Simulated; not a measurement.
# N2H12B2, a composed functional: a self-consistent calculation at fixed positions

Program: an electronic-structure code (development build), plane waves with its own PAW datasets. The cell matches entry 4116439 of the Crystallography Open Database, at 0.998 times its volume per atom.

## Input

Lengths are in Å, energies in eV and positions fractional. Keys for the starting density, mixing and convergence are left out.

```yaml
crystal:
  lattice:
    - [5.391647, 0.0, 0.0]
    - [0.0, 4.883963, 0.0]
    - [0.0, 0.0, 4.982901]
  atoms:
    - { symbol: "N", position: [0.0, 0.235, 0.314] }
    - { symbol: "N", position: [0.5, 0.765, 0.814] }
    - { symbol: H, position: [0.0, 0.453, 0.341] }
    - { symbol: H, position: [0.5, 0.547, 0.841] }
    - { symbol: H, position: [0.14, 0.148, 0.397] }
    - { symbol: H, position: [0.36, 0.852, 0.897] }
    - { symbol: H, position: [0.86, 0.148, 0.397] }
    - { symbol: H, position: [0.64, 0.852, 0.897] }
    - { symbol: B, position: [0.0, 0.185, 0.0] }
    - { symbol: B, position: [0.5, 0.815, 0.5] }
    - { symbol: H, position: [0.0, 0.957, 0.94] }
    - { symbol: H, position: [0.5, 0.043, 0.44] }
    - { symbol: H, position: [0.185, 0.264, 0.9] }
    - { symbol: H, position: [0.315, 0.736, 0.4] }
    - { symbol: H, position: [0.815, 0.264, 0.9] }
    - { symbol: H, position: [0.685, 0.736, 0.4] }
kpoints:
  mp_grid: { grid: [4, 4, 4], shift: [0.5, 0.5, 0.0] }
magnetization:
  spin_polarized: false
scf:
  occupations: { method: cold, width: 0.1411 }
  lower_state_search: "off"
hamiltonian:
  pseudopotentials: { kind: paw }
  xc: { exchange: rpw86, correlation: pbe }
basis:
  ecutwfc: 420
```

## Result

- Free energy: -1291.2602 eV per cell, -80.7038 eV per atom (its zero depends on the PAW datasets)
- Energy extrapolated to zero smearing: -1291.2602 eV per cell
- Valence electrons: 28
- k-points at the start of the run: 12
- Spin: not polarised

Electrons near each atom are the smooth valence density's integral over a sphere (radii in Å: N 1.02, H 0.66, B 1.15). The spheres may overlap, only waves up to 11 Å⁻¹ are summed, and the values aren't ionic charges.

| Atom | Electrons |
|---|---|
| N 1 | 5.66 |
| N 2 | 5.66 |
| H 3 | 0.85 |
| H 4 | 0.85 |
| H 5 | 1.07 |
| H 6 | 1.07 |
| H 7 | 1.07 |
| H 8 | 1.07 |
| B 9 | 3.86 |
| B 10 | 3.86 |
| H 11 | 0.85 |
| H 12 | 0.85 |
| H 13 | 0.82 |
| H 14 | 0.82 |
| H 15 | 0.82 |
| H 16 | 0.82 |

Long-wave Fourier components of the smooth valence density, as its integral over the cell times exp(-iG·r), in electrons:

| h k l | d, Å | Re | Im |
|---|---|---|---|
| 0 1 0 | 4.884 | 4.39 | 0.00 |
| 1 0 1 | 3.659 | 1.24 | -7.66 |
| 1 0 -1 | 3.659 | 1.24 | 7.66 |
| 1 1 0 | 3.620 | 0.00 | -13.6 |
| 1 -1 0 | 3.620 | 0.00 | 13.6 |
| 0 1 1 | 3.488 | -6.66 | -0.58 |
| 0 1 -1 | 3.488 | 6.66 | -0.58 |
| 1 1 1 | 2.929 | 1.99 | 0.15 |
| 1 1 -1 | 2.929 | 1.99 | -0.15 |
| 1 -1 1 | 2.929 | 1.99 | 0.15 |
| 1 -1 -1 | 2.929 | 1.99 | -0.15 |
| 2 0 0 | 2.696 | 8.80 | 0.00 |
| 0 0 2 | 2.491 | 0.09 | 10.4 |
| 0 2 0 | 2.442 | -8.07 | 0.00 |

This state isn't known to be the ground state.
